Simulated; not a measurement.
# Os4Hg2, r2SCAN: a self-consistent calculation at fixed positions

Program: an electronic-structure code (development build), plane waves with its own PAW datasets. The cell is a known structure type with other elements put in, then strained and with its atoms displaced. It was generated, and needn't be a real material.

## Input

Lengths are in Å, energies in eV and positions fractional. Keys for the starting density, mixing and convergence are left out.

```yaml
crystal:
  lattice:
    - [0.001582, 3.744916, 3.73205]
    - [3.738444, 0.004086, 3.729547]
    - [3.738951, 3.74292, 0.003579]
  atoms:
    - { symbol: Os, position: [0.63371, 0.689116, 0.570949] }
    - { symbol: Os, position: [0.149259, 0.542415, 0.62676] }
    - { symbol: Os, position: [0.62165, 0.661837, 0.142149] }
    - { symbol: Os, position: [0.638181, 0.108218, 0.670538] }
    - { symbol: Hg, position: [0.004525, 0.968412, 0.006443] }
    - { symbol: Hg, position: [0.244759, 0.293939, 0.243877] }
kpoints:
  mp_grid: { grid: [4, 4, 4], shift: [0.0, 0.5, 0.5] }
magnetization:
  spin_polarized: false
scf:
  occupations: { method: cold, width: 0.055 }
  lower_state_search: "off"
hamiltonian:
  pseudopotentials: { kind: paw }
  xc: r2scan
basis:
  ecutwfc: 500
```

## Result

- Free energy: -73239.5179 eV per cell, -12206.5863 eV per atom (its zero depends on the PAW datasets)
- Energy extrapolated to zero smearing: -73239.5180 eV per cell
- Valence electrons: 104
- k-points at the start of the run: 32
- Spin: not polarised

Electrons near each atom are the smooth valence density's integral over a sphere (radii in Å: Os 1.40, Hg 1.40). The spheres may overlap, only waves up to 11 Å⁻¹ are summed, and the values aren't ionic charges.

| Atom | Electrons |
|---|---|
| Os 1 | 15.07 |
| Os 2 | 15.00 |
| Os 3 | 15.10 |
| Os 4 | 15.04 |
| Hg 5 | 18.69 |
| Hg 6 | 18.68 |

Long-wave Fourier components of the smooth valence density, as its integral over the cell times exp(-iG·r), in electrons:

| h k l | d, Å | Re | Im |
|---|---|---|---|
| 1 1 1 | 4.318 | 2.07 | 2.53 |
| 1 0 0 | 4.315 | -1.10 | 0.56 |
| 0 0 1 | 4.312 | -1.19 | -1.37 |
| 0 1 0 | 4.311 | -1.93 | 4.93 |
| 1 0 1 | 3.742 | 1.88 | -1.02 |
| 0 1 1 | 3.738 | 10.5 | 6.27 |
| 1 1 0 | 3.729 | -11.1 | 6.63 |
| 1 1 2 | 2.645 | 21.3 | -0.74 |
| 1 -1 0 | 2.644 | 22.5 | 11.9 |
| 2 1 1 | 2.643 | 21.5 | -5.89 |
| 1 2 1 | 2.640 | 17.5 | 5.38 |
| 1 0 -1 | 2.640 | 21.6 | -1.23 |
| 0 1 -1 | 2.639 | 18.8 | -4.22 |
| 2 1 2 | 2.257 | 19.6 | -15.4 |

This state isn't known to be the ground state.
